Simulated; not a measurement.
# C2B4Li4, r2SCAN: a self-consistent calculation at fixed positions

Program: an electronic-structure code (development build), plane waves with its own PAW datasets. The cell is strained, with displaced atoms. It was generated, and needn't be a real material.

## Input

Lengths are in Å, energies in eV and positions fractional. Keys for the starting density, mixing and convergence are left out.

```yaml
crystal:
  lattice:
    - [4.097451, 0.176457, -0.092859]
    - [0.176457, 4.099753, 0.01019]
    - [-0.159416, 0.017494, 7.350355]
  atoms:
    - { symbol: C, position: [0.984689, 0.485067, 0.198865] }
    - { symbol: C, position: [0.508373, 0.021645, 0.782928] }
    - { symbol: B, position: [0.265905, 0.485931, 0.038875] }
    - { symbol: B, position: [0.507464, 0.74432, 0.951386] }
    - { symbol: B, position: [0.772664, 0.518071, 0.042383] }
    - { symbol: B, position: [0.519011, 0.229586, 0.968614] }
    - { symbol: Li, position: [0.961409, 0.003259, 0.497382] }
    - { symbol: Li, position: [0.47959, 0.446159, 0.499897] }
    - { symbol: Li, position: [0.496344, 0.972096, 0.195688] }
    - { symbol: Li, position: [0.009003, 0.555262, 0.784369] }
kpoints:
  mp_grid: { grid: [5, 5, 3], shift: [0.5, 0.0, 0.5] }
magnetization:
  spin_polarized: false
scf:
  occupations: { method: fermi_dirac }
  lower_state_search: "off"
hamiltonian:
  pseudopotentials: { kind: paw }
  xc: r2scan
basis:
  ecutwfc: 500
```

## Result

- Free energy: -1943.8560 eV per cell, -194.3856 eV per atom (its zero depends on the PAW datasets)
- Energy extrapolated to zero smearing: -1943.8194 eV per cell
- Valence electrons: 32
- k-points at the start of the run: 38
- Spin: not polarised

Electrons near each atom are the smooth valence density's integral over a sphere (radii in Å: C 1.06, B 1.15, Li 1.40). The spheres may overlap, only waves up to 11 Å⁻¹ are summed, and the values aren't ionic charges.

| Atom | Electrons |
|---|---|
| C 1 | 3.88 |
| C 2 | 3.66 |
| B 3 | 3.54 |
| B 4 | 3.61 |
| B 5 | 3.99 |
| B 6 | 3.58 |
| Li 7 | 2.43 |
| Li 8 | 2.38 |
| Li 9 | 3.06 |
| Li 10 | 2.84 |

Long-wave Fourier components of the smooth valence density, as its integral over the cell times exp(-iG·r), in electrons:

| h k l | d, Å | Re | Im |
|---|---|---|---|
| 0 0 1 | 7.345 | 8.47 | 0.15 |
| 0 1 0 | 4.088 | -3.55 | -0.26 |
| 1 0 0 | 4.083 | -3.90 | 0.82 |
| 0 0 2 | 3.672 | 1.96 | -1.04 |
| 1 0 -1 | 3.638 | -3.49 | 2.62 |
| 0 1 1 | 3.584 | -3.82 | 3.43 |
| 0 1 -1 | 3.561 | -3.04 | -1.69 |
| 1 0 1 | 3.503 | -3.04 | -2.34 |
| 1 1 0 | 3.022 | -5.22 | 1.56 |
| 1 1 -1 | 2.822 | -3.82 | -1.24 |
| 1 0 -2 | 2.793 | -2.33 | 1.28 |
| 1 -1 0 | 2.772 | -4.14 | -0.36 |
| 1 1 1 | 2.768 | -7.17 | -1.04 |
| 0 1 2 | 2.743 | -2.23 | 0.24 |

This state isn't known to be the ground state.
